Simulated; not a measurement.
# Sn2Hf2O8, LDA: a self-consistent calculation at fixed positions

Program: an electronic-structure code (development build), plane waves with its own PAW datasets. The cell is a known structure type with other elements put in, then strained and with its atoms displaced. It was generated, and needn't be a real material.

## Input

Lengths are in Å, energies in eV and positions fractional. Keys for the starting density, mixing and convergence are left out.

```yaml
crystal:
  lattice:
    - [0.006358, 4.9494, -0.021647]
    - [4.980364, 0.006358, 0.002207]
    - [2.490978, 2.501247, -5.367118]
  atoms:
    - { symbol: Sn, position: [0.006686, 0.986796, 0.004594] }
    - { symbol: Sn, position: [0.776176, 0.226803, 0.500119] }
    - { symbol: Hf, position: [0.50461, 0.538916, 0.993852] }
    - { symbol: Hf, position: [0.29892, 0.777655, 0.459583] }
    - { symbol: O, position: [0.221776, 0.407613, 0.808864] }
    - { symbol: O, position: [0.071785, 0.090114, 0.369282] }
    - { symbol: O, position: [0.878396, 0.803603, 0.857176] }
    - { symbol: O, position: [0.56105, 0.481152, 0.356441] }
    - { symbol: O, position: [0.512532, 0.893886, 0.650827] }
    - { symbol: O, position: [0.607523, 0.041004, 0.177638] }
    - { symbol: O, position: [0.817226, 0.474026, 0.67521] }
    - { symbol: O, position: [0.181506, 0.699163, 0.172821] }
kpoints:
  mp_grid: { grid: [4, 4, 4], shift: [0.0, 0.5, 0.5] }
magnetization:
  spin_polarized: false
scf:
  occupations: { method: fermi_dirac }
  lower_state_search: "off"
hamiltonian:
  pseudopotentials: { kind: paw }
  xc: lda
basis:
  ecutwfc: 420
```

## Result

- Free energy: -47159.9824 eV per cell, -3929.9985 eV per atom (its zero depends on the PAW datasets)
- Energy extrapolated to zero smearing: -47159.9824 eV per cell
- Valence electrons: 128
- k-points at the start of the run: 32
- Spin: not polarised

Electrons near each atom are the smooth valence density's integral over a sphere (radii in Å: Sn 1.40, Hf 1.40, O 0.95). The spheres may overlap, only waves up to 11 Å⁻¹ are summed, and the values aren't ionic charges.

| Atom | Electrons |
|---|---|
| Sn 1 | 13.32 |
| Sn 2 | 14.14 |
| Hf 3 | 24.37 |
| Hf 4 | 24.80 |
| O 5 | 5.68 |
| O 6 | 6.03 |
| O 7 | 5.89 |
| O 8 | 5.82 |
| O 9 | 5.90 |
| O 10 | 5.92 |
| O 11 | 5.70 |
| O 12 | 5.88 |

Long-wave Fourier components of the smooth valence density, as its integral over the cell times exp(-iG·r), in electrons:

| h k l | d, Å | Re | Im |
|---|---|---|---|
| 0 0 1 | 5.357 | -1.90 | -4.26 |
| 0 1 0 | 4.518 | -6.10 | 21.2 |
| 0 1 1 | 4.515 | -11.3 | -7.62 |
| 1 0 1 | 4.508 | -11.5 | 11.0 |
| 1 0 0 | 4.478 | -15.7 | -7.65 |
| 1 1 1 | 3.515 | -1.90 | -0.44 |
| 1 -1 0 | 3.506 | -0.10 | 9.37 |
| 1 1 2 | 2.946 | 51.3 | 0.09 |
| 1 -1 1 | 2.943 | 44.3 | 5.59 |
| 1 1 0 | 2.932 | 44.8 | -10.2 |
| 1 -1 -1 | 2.925 | 46.3 | -5.96 |
| 1 0 2 | 2.908 | -0.86 | -2.54 |
| 0 1 -1 | 2.904 | -13.8 | 7.16 |
| 0 1 2 | 2.901 | -5.50 | 6.79 |

This state isn't known to be the ground state.
